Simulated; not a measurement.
# C4O2SeH8, PBE: a self-consistent calculation at fixed positions

Program: an electronic-structure code (development build), plane waves with its own PAW datasets. The system is an isolated atom, molecule or cluster in a periodic box.

## Input

Lengths are in Å, energies in eV and positions fractional. Keys for the starting density, mixing and convergence are left out.

```yaml
crystal:
  lattice:
    - [15.06108, 0.0, 0.0]
    - [0.0, 15.257618, 0.0]
    - [0.0, 0.0, 14.239131]
  atoms:
    - { symbol: C, position: [0.436834769, 0.395051116, 0.555211976] }
    - { symbol: O, position: [0.444213611, 0.395660528, 0.460339905] }
    - { symbol: Se, position: [0.358285585, 0.459210906, 0.398417383] }
    - { symbol: O, position: [0.421768288, 0.555793961, 0.378967509] }
    - { symbol: C, position: [0.456665453, 0.581411636, 0.461413786] }
    - { symbol: C, position: [0.544869504, 0.571304021, 0.485590715] }
    - { symbol: C, position: [0.575684699, 0.60689485, 0.579523917] }
    - { symbol: H, position: [0.482428508, 0.353670396, 0.593642314] }
    - { symbol: H, position: [0.368363818, 0.360536422, 0.574606756] }
    - { symbol: H, position: [0.434198986, 0.462478855, 0.58235181] }
    - { symbol: H, position: [0.409918386, 0.615761318, 0.522063528] }
    - { symbol: H, position: [0.578763252, 0.543555534, 0.430645386] }
    - { symbol: H, position: [0.586538003, 0.543676026, 0.621032491] }
    - { symbol: H, position: [0.540613455, 0.646329604, 0.611255587] }
    - { symbol: H, position: [0.641714415, 0.63321269, 0.56511667] }
kpoints:
  mp_grid: { grid: [1, 1, 1], shift: [0.0, 0.0, 0.0] }
magnetization:
  spin_polarized: true
scf:
  occupations: { method: methfessel_paxton, width: 0.0239 }
hamiltonian:
  pseudopotentials: { kind: paw }
  xc: pbe
total_charge: -1
basis:
  ecutwfc: 420
```

## Result

- Free energy: -7731.5746 eV per cell, -515.4383 eV per atom (its zero depends on the PAW datasets)
- Energy extrapolated to zero smearing: -7731.5738 eV per cell
- Valence electrons: 53
- k-points at the start of the run: 1
- Spin: collinear
- Total spin moment of the cell: about 1.0 μB

Electrons near each atom are the smooth valence density's integral over a sphere (radii in Å: C 1.06, O 0.95, Se 1.40, H 0.66). The spheres may overlap, only waves up to 11 Å⁻¹ are summed, and the values aren't ionic charges. The spin moments are the program's own, from other spheres that don't overlap.

| Atom | Electrons | Spin moment, μB |
|---|---|---|
| C 1 | 4.85 | 0.00 |
| O 2 | 5.90 | 0.04 |
| Se 3 | 15.60 | 0.06 |
| O 4 | 5.93 | 0.02 |
| C 5 | 4.75 | 0.00 |
| C 6 | 4.62 | 0.00 |
| C 7 | 4.77 | 0.00 |
| H 8 | 0.89 | 0.00 |
| H 9 | 0.79 | 0.00 |
| H 10 | 0.88 | 0.00 |
| H 11 | 0.73 | 0.00 |
| H 12 | 0.95 | 0.00 |
| H 13 | 0.81 | 0.00 |
| H 14 | 1.12 | 0.00 |
| H 15 | 0.88 | 0.00 |

Long-wave Fourier components of the smooth valence density, as its integral over the cell times exp(-iG·r), in electrons:

| h k l | d, Å | Re | Im |
|---|---|---|---|
| 0 1 0 | 15.258 | -44.8 | -1.08 |
| 1 0 0 | 15.061 | -42.1 | -16.6 |
| 0 0 1 | 14.239 | -44.4 | -10.2 |
| 1 1 0 | 10.719 | 29.1 | 15.5 |
| 1 -1 0 | 10.719 | 42.6 | 15.4 |
| 0 1 1 | 10.410 | 36.2 | 11.6 |
| 0 1 -1 | 10.410 | 39.5 | -9.54 |
| 1 0 1 | 10.347 | 26.0 | 20.3 |
| 1 0 -1 | 10.347 | 46.2 | 6.55 |
| 1 1 1 | 8.563 | -14.5 | -19.7 |
| 1 1 -1 | 8.563 | -34.8 | -5.22 |
| 1 -1 1 | 8.563 | -27.7 | -19.0 |
| 1 -1 -1 | 8.563 | -44.8 | -5.08 |
| 0 2 0 | 7.629 | 26.6 | 1.69 |

This state isn't known to be the ground state.
